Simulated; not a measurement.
# Ga2H2W, a composed functional: a self-consistent calculation at fixed positions

Program: an electronic-structure code (development build), plane waves with its own PAW datasets. The cell is a known structure type with other elements put in, then strained and with its atoms displaced. It was generated, and needn't be a real material.

## Input

Lengths are in Å, energies in eV and positions fractional. Keys for the starting density, mixing and convergence are left out.

```yaml
crystal:
  lattice:
    - [2.083939, 3.569671, -0.011368]
    - [-2.046304, 3.547942, 0.022354]
    - [-0.036069, 0.006784, 4.430248]
  atoms:
    - { symbol: Ga, position: [0.297796, 0.365612, 0.50585] }
    - { symbol: Ga, position: [0.650795, 0.667382, 0.550474] }
    - { symbol: H, position: [0.327318, 0.319186, 0.103806] }
    - { symbol: H, position: [0.601961, 0.717024, 0.895039] }
    - { symbol: W, position: [0.041491, 0.981431, 0.973156] }
kpoints:
  mp_grid: { grid: [3, 3, 3], shift: [0, 0, 0] }
magnetization:
  spin_polarized: false
scf:
  occupations: { method: methfessel_paxton, width: 0.0723 }
hamiltonian:
  pseudopotentials: { kind: paw }
  xc: { exchange: pbe, correlation: pbe, exx: { coeff: 0.334 } }
basis:
  ecutwfc: 420
```

## Result

The hybrid ran on the mesh above. Its free energy and density were then corrected to a 5×5×4 mesh, by adding the change that a PBE run showed between the two meshes.

- Free energy: -17975.0536 eV per cell, -3595.0107 eV per atom (its zero depends on the PAW datasets)
- Valence electrons: 42
- k-points at the start of the run: 14
- Spin: not polarised

Electrons near each atom are the smooth valence density's integral over a sphere (radii in Å: Ga 1.40, H 0.66, W 1.40). The spheres may overlap, only waves up to 11 Å⁻¹ are summed, and the values aren't ionic charges.

| Atom | Electrons |
|---|---|
| Ga 1 | 12.25 |
| Ga 2 | 12.45 |
| H 3 | 0.59 |
| H 4 | 0.69 |
| W 5 | 11.93 |

Long-wave Fourier components of the smooth valence density, as its integral over the cell times exp(-iG·r), in electrons:

| h k l | d, Å | Re | Im |
|---|---|---|---|
| 0 0 1 | 4.430 | -9.77 | 5.51 |
| 1 0 0 | 3.588 | -1.30 | -3.96 |
| 1 1 0 | 3.559 | -1.42 | -1.96 |
| 0 1 0 | 3.556 | -3.37 | 2.33 |
| 1 0 -1 | 2.806 | 15.2 | 0.38 |
| 0 1 1 | 2.794 | 13.1 | -0.18 |
| 1 1 1 | 2.779 | 16.8 | -1.07 |
| 1 0 1 | 2.771 | 10.8 | -1.03 |
| 1 1 -1 | 2.770 | 10.8 | -0.89 |
| 0 1 -1 | 2.752 | 18.8 | 0.51 |
| 0 0 2 | 2.215 | 18.1 | -3.45 |
| 2 1 0 | 2.067 | 18.5 | 1.74 |
| 1 -1 0 | 2.065 | 18.1 | 2.42 |
| 1 2 0 | 2.048 | 18.9 | -0.75 |

This state isn't known to be the ground state.
